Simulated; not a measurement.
# Au4Pb2P4, a composed functional: a self-consistent calculation at fixed positions

Program: an electronic-structure code (development build), plane waves with its own PAW datasets. The cell is strained, with displaced atoms. It was generated, and needn't be a real material.

## Input

Lengths are in Å, energies in eV and positions fractional. Keys for the starting density, mixing and convergence are left out.

```yaml
crystal:
  lattice:
    - [3.238386, 0.021075, 0.015147]
    - [1.582169, -5.805913, 0.02396]
    - [-0.052505, 0.032332, -10.685163]
  atoms:
    - { symbol: Au, position: [0.213122, 0.548704, 0.755247] }
    - { symbol: Au, position: [0.778748, 0.45801, 0.245173] }
    - { symbol: Au, position: [0.994468, 0.990679, 0.000597] }
    - { symbol: Au, position: [0.001798, 0.995655, 0.501017] }
    - { symbol: Pb, position: [0.475823, 0.039392, 0.745917] }
    - { symbol: Pb, position: [0.530759, 0.951345, 0.247951] }
    - { symbol: P, position: [0.201108, 0.596107, 0.952683] }
    - { symbol: P, position: [0.818351, 0.410419, 0.458636] }
    - { symbol: P, position: [0.793782, 0.411602, 0.040132] }
    - { symbol: P, position: [0.20297, 0.596919, 0.55171] }
kpoints:
  mp_grid: { grid: [6, 3, 2], shift: [0.0, 0.5, 0.0] }
magnetization:
  spin_polarized: false
scf:
  occupations: { method: fermi_dirac, width: 0.0123 }
  lower_state_search: "off"
hamiltonian:
  pseudopotentials: { kind: paw }
  xc: { exchange: r2scan, correlation: pbe }
basis:
  ecutwfc: 500
```

## Result

- Free energy: -79522.4378 eV per cell, -7952.2438 eV per atom (its zero depends on the PAW datasets)
- Energy extrapolated to zero smearing: -79522.4356 eV per cell
- Valence electrons: 124
- k-points at the start of the run: 20
- Spin: not polarised

Electrons near each atom are the smooth valence density's integral over a sphere (radii in Å: Au 1.40, Pb 1.40, P 1.39). The spheres may overlap, only waves up to 11 Å⁻¹ are summed, and the values aren't ionic charges.

| Atom | Electrons |
|---|---|
| Au 1 | 18.31 |
| Au 2 | 18.15 |
| Au 3 | 17.93 |
| Au 4 | 17.93 |
| Pb 5 | 11.97 |
| Pb 6 | 11.97 |
| P 7 | 5.48 |
| P 8 | 5.07 |
| P 9 | 5.23 |
| P 10 | 5.27 |

Long-wave Fourier components of the smooth valence density, as its integral over the cell times exp(-iG·r), in electrons:

| h k l | d, Å | Re | Im |
|---|---|---|---|
| 0 0 1 | 10.685 | 1.03 | 0.52 |
| 0 1 0 | 5.816 | 10.9 | 3.03 |
| 0 0 2 | 5.342 | -10.2 | -1.21 |
| 0 1 -1 | 5.121 | 3.88 | 0.51 |
| 0 1 1 | 5.096 | -6.23 | 0.81 |
| 0 1 -2 | 3.946 | 30.3 | 1.11 |
| 0 1 2 | 3.923 | 29.4 | -0.85 |
| 0 0 3 | 3.562 | -2.03 | 0.66 |
| 1 0 0 | 3.130 | 16.4 | 0.65 |
| 1 1 0 | 3.109 | 12.6 | 1.12 |
| 0 1 -3 | 3.045 | 2.66 | 0.54 |
| 0 1 3 | 3.029 | 2.00 | -0.28 |
| 1 0 -1 | 3.010 | -27.4 | 0.07 |
| 1 0 1 | 2.998 | 27.3 | 1.23 |

This state isn't known to be the ground state.
